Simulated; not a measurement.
# Ir2Sn4, a composed functional: a self-consistent calculation at fixed positions

Program: an electronic-structure code (development build), plane waves with its own PAW datasets. The cell is a known structure type with other elements put in, at an estimated volume. It was generated, and needn't be a real material.

## Input

Lengths are in Å, energies in eV and positions fractional. Keys for the starting density, mixing and convergence are left out.

```yaml
crystal:
  lattice:
    - [-3.23624, 3.23624, 2.854346]
    - [3.23624, -3.23624, 2.854346]
    - [3.23624, 3.23624, -2.854346]
  atoms:
    - { symbol: Ir, position: [0.25, 0.25, 0.0] }
    - { symbol: Ir, position: [0.75, 0.75, 0.0] }
    - { symbol: Sn, position: [0.66, 0.16, 0.82] }
    - { symbol: Sn, position: [0.16, 0.34, 0.5] }
    - { symbol: Sn, position: [0.34, 0.84, 0.18] }
    - { symbol: Sn, position: [0.84, 0.66, 0.5] }
kpoints:
  mp_grid: { grid: [4, 4, 4], shift: [0.0, 0.0, 0.0] }
magnetization:
  spin_polarized: false
scf:
  occupations: { method: fermi_dirac }
  lower_state_search: "off"
hamiltonian:
  pseudopotentials: { kind: paw }
  xc:
    exchange: { pbe: { weight: 1.0, kappa: 0.624, mu: 0.132 } }
    correlation: pbesol
basis:
  ecutwfc: 420
```

## Result

- Free energy: -47444.1178 eV per cell, -7907.3530 eV per atom (its zero depends on the PAW datasets)
- Energy extrapolated to zero smearing: -47444.0800 eV per cell
- Valence electrons: 90
- k-points at the start of the run: 13
- Spin: not polarised

Electrons near each atom are the smooth valence density's integral over a sphere (radii in Å: Ir 1.40, Sn 1.40). The spheres may overlap, only waves up to 11 Å⁻¹ are summed, and the values aren't ionic charges.

| Atom | Electrons |
|---|---|
| Ir 1 | 16.04 |
| Ir 2 | 16.04 |
| Sn 3 | 12.32 |
| Sn 4 | 12.32 |
| Sn 5 | 12.32 |
| Sn 6 | 12.32 |

Long-wave Fourier components of the smooth valence density, as the integral over the cell of the density times exp(-iG·r), in electrons:

| h k l | d, Å | Re | Im |
|---|---|---|---|
| 0 0 1 | 4.577 | 14.4 | 0.00 |
| 1 -1 0 | 4.577 | 14.4 | 0.00 |
| 1 -1 1 | 3.236 | 6.73 | 0.00 |
| 1 -1 -1 | 3.236 | 6.73 | 0.00 |
| 1 1 -1 | 2.854 | 12.1 | 0.00 |
| 0 1 1 | 2.582 | 21.6 | 0.00 |
| 0 1 -2 | 2.582 | -21.6 | 0.00 |
| 1 0 1 | 2.582 | -21.6 | 0.00 |
| 1 -2 1 | 2.582 | 21.6 | 0.00 |
| 1 0 -2 | 2.582 | 21.6 | 0.00 |
| 1 -2 0 | 2.582 | -21.6 | 0.00 |
| 2 -1 0 | 2.582 | 21.6 | 0.00 |
| 2 -1 -1 | 2.582 | -21.6 | 0.00 |
| 0 2 -1 | 2.422 | -23.1 | 0.00 |

This state isn't known to be the ground state.
